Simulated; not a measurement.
# Co, BLYP: a self-consistent calculation at fixed positions

Program: an electronic-structure code (development build), plane waves with its own PAW datasets. The system is an isolated atom, molecule or cluster in a periodic box.

## Input

Lengths are in Å, energies in eV and positions fractional. Keys for the starting density, mixing and convergence are left out.

```yaml
crystal:
  lattice:
    - [11.0365, 0.0, 0.0]
    - [0.0, 11.689747, 0.0]
    - [0.0, 0.0, 8.288081]
  atoms:
    - { symbol: Co, position: [0.522336, 0.458759, 0.087549] }
kpoints:
  mp_grid: { grid: [1, 1, 1], shift: [0.0, 0.0, 0.0] }
magnetization:
  spin_polarized: false
scf:
  occupations: { method: gaussian, width: 0.0133 }
  lower_state_search: "off"
hamiltonian:
  pseudopotentials: { kind: paw }
  xc: blyp
basis:
  ecutwfc: 420
```

## Result

- Free energy: -5128.2527 eV per cell, -5128.2527 eV per atom (its zero depends on the PAW datasets)
- Energy extrapolated to zero smearing: -5128.2415 eV per cell
- Valence electrons: 17
- k-points at the start of the run: 1
- Spin: not polarised

Electrons near each atom are the smooth valence density's integral over a sphere (radii in Å: Co 1.39). The spheres may overlap, only waves up to 11 Å⁻¹ are summed, and the values aren't ionic charges.

| Atom | Electrons |
|---|---|
| Co 1 | 15.76 |

Long-wave Fourier components of the smooth valence density, as its integral over the cell times exp(-iG·r), in electrons:

| h k l | d, Å | Re | Im |
|---|---|---|---|
| 0 1 0 | 11.690 | -16.0 | -4.24 |
| 1 0 0 | 11.037 | -16.3 | 2.31 |
| 0 0 1 | 8.288 | 13.8 | -8.44 |
| 1 1 0 | 8.025 | 16.0 | 1.91 |
| 1 -1 0 | 8.025 | 14.8 | -6.27 |
| 0 1 1 | 6.761 | -15.1 | 4.53 |
| 0 1 -1 | 6.761 | -10.9 | -11.4 |
| 1 0 1 | 6.627 | -12.1 | 10.0 |
| 1 0 -1 | 6.627 | -14.4 | -6.27 |
| 0 2 0 | 5.845 | 13.4 | 7.64 |
| 1 1 1 | 5.765 | 14.0 | -6.43 |
| 1 1 -1 | 5.765 | 12.1 | 9.54 |
| 1 -1 1 | 5.765 | 8.96 | -12.5 |
| 1 -1 -1 | 5.765 | 15.2 | 2.31 |

This state isn't known to be the ground state.
